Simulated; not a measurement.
# Ba2Ti2O6, PBE +U: a self-consistent calculation at fixed positions

Program: an electronic-structure code (development build), plane waves with its own PAW datasets. The cell matches entry 1542140 of the Crystallography Open Database, at 1.044 times its volume per atom.

## Input

Lengths are in Å, energies in eV and positions fractional. Keys for the starting density, mixing and convergence are left out.

```yaml
crystal:
  lattice:
    - [4.05360698, 4.05360698, 0.0]
    - [0.0, 4.05360698, 4.05360698]
    - [4.05360698, 0.0, 4.05360698]
  atoms:
    - { symbol: Ba, position: [0.0, 0.0, 0.0] }
    - { symbol: Ba, position: [0.5, 0.5, 0.5] }
    - { symbol: Ti, position: [0.25, 0.25, 0.25] }
    - { symbol: Ti, position: [0.75, 0.75, 0.75] }
    - { symbol: O, position: [0.0, 0.5, 0.0] }
    - { symbol: O, position: [0.5, 0.0, 0.5] }
    - { symbol: O, position: [0.0, 0.0, 0.5] }
    - { symbol: O, position: [0.5, 0.5, 0.0] }
    - { symbol: O, position: [0.0, 0.5, 0.5] }
    - { symbol: O, position: [0.5, 0.0, 0.0] }
kpoints:
  mp_grid: { grid: [4, 4, 4], shift: [0.0, 0.0, 0.0] }
magnetization:
  spin_polarized: true
scf:
  occupations: { method: fermi_dirac, width: 0.0286 }
hamiltonian:
  pseudopotentials: { kind: paw }
  xc: pbe
  hubbard:
    projectors: all-electron-ortho-atomic
    sites: [{ species: Ti, l: d, u_eff: 1.02 }]
basis:
  ecutwfc: 420
```

## Result

- Free energy: -20317.2880 eV per cell, -2031.7288 eV per atom (its zero depends on the PAW datasets)
- Energy extrapolated to zero smearing: -20317.2880 eV per cell
- Valence electrons: 80
- k-points at the start of the run: 8
- Spin: collinear, with every site's spin moment under 0.01 μB

Electrons near each atom are the smooth valence density's integral over a sphere (radii in Å: Ba 1.40, Ti 1.40, O 0.95). The spheres may overlap, only waves up to 11 Å⁻¹ are summed, and the values aren't ionic charges.

| Atom | Electrons |
|---|---|
| Ba 1 | 7.43 |
| Ba 2 | 7.43 |
| Ti 3 | 11.46 |
| Ti 4 | 11.46 |
| O 5 | 5.68 |
| O 6 | 5.68 |
| O 7 | 5.68 |
| O 8 | 5.68 |
| O 9 | 5.68 |
| O 10 | 5.68 |

Long-wave Fourier components of the smooth valence density, as its integral over the cell times exp(-iG·r), in electrons:

| h k l | d, Å | Re | Im |
|---|---|---|---|
| 0 1 1 | 4.054 | -17.0 | 0.00 |
| 1 0 1 | 4.054 | -17.0 | 0.00 |
| 1 1 0 | 4.054 | -17.0 | 0.00 |
| 0 1 -1 | 2.866 | 11.2 | 0.00 |
| 1 0 -1 | 2.866 | 11.2 | 0.00 |
| 1 1 2 | 2.866 | 11.2 | 0.00 |
| 1 2 1 | 2.866 | 11.2 | 0.00 |
| 1 -1 0 | 2.866 | 11.2 | 0.00 |
| 2 1 1 | 2.866 | 11.2 | 0.00 |
| 0 0 2 | 2.340 | 14.4 | 0.00 |
| 0 2 0 | 2.340 | 14.4 | 0.00 |
| 2 0 0 | 2.340 | 14.4 | 0.00 |
| 2 2 2 | 2.340 | 14.4 | 0.00 |
| 0 2 2 | 2.027 | 30.2 | 0.00 |

This state isn't known to be the ground state.
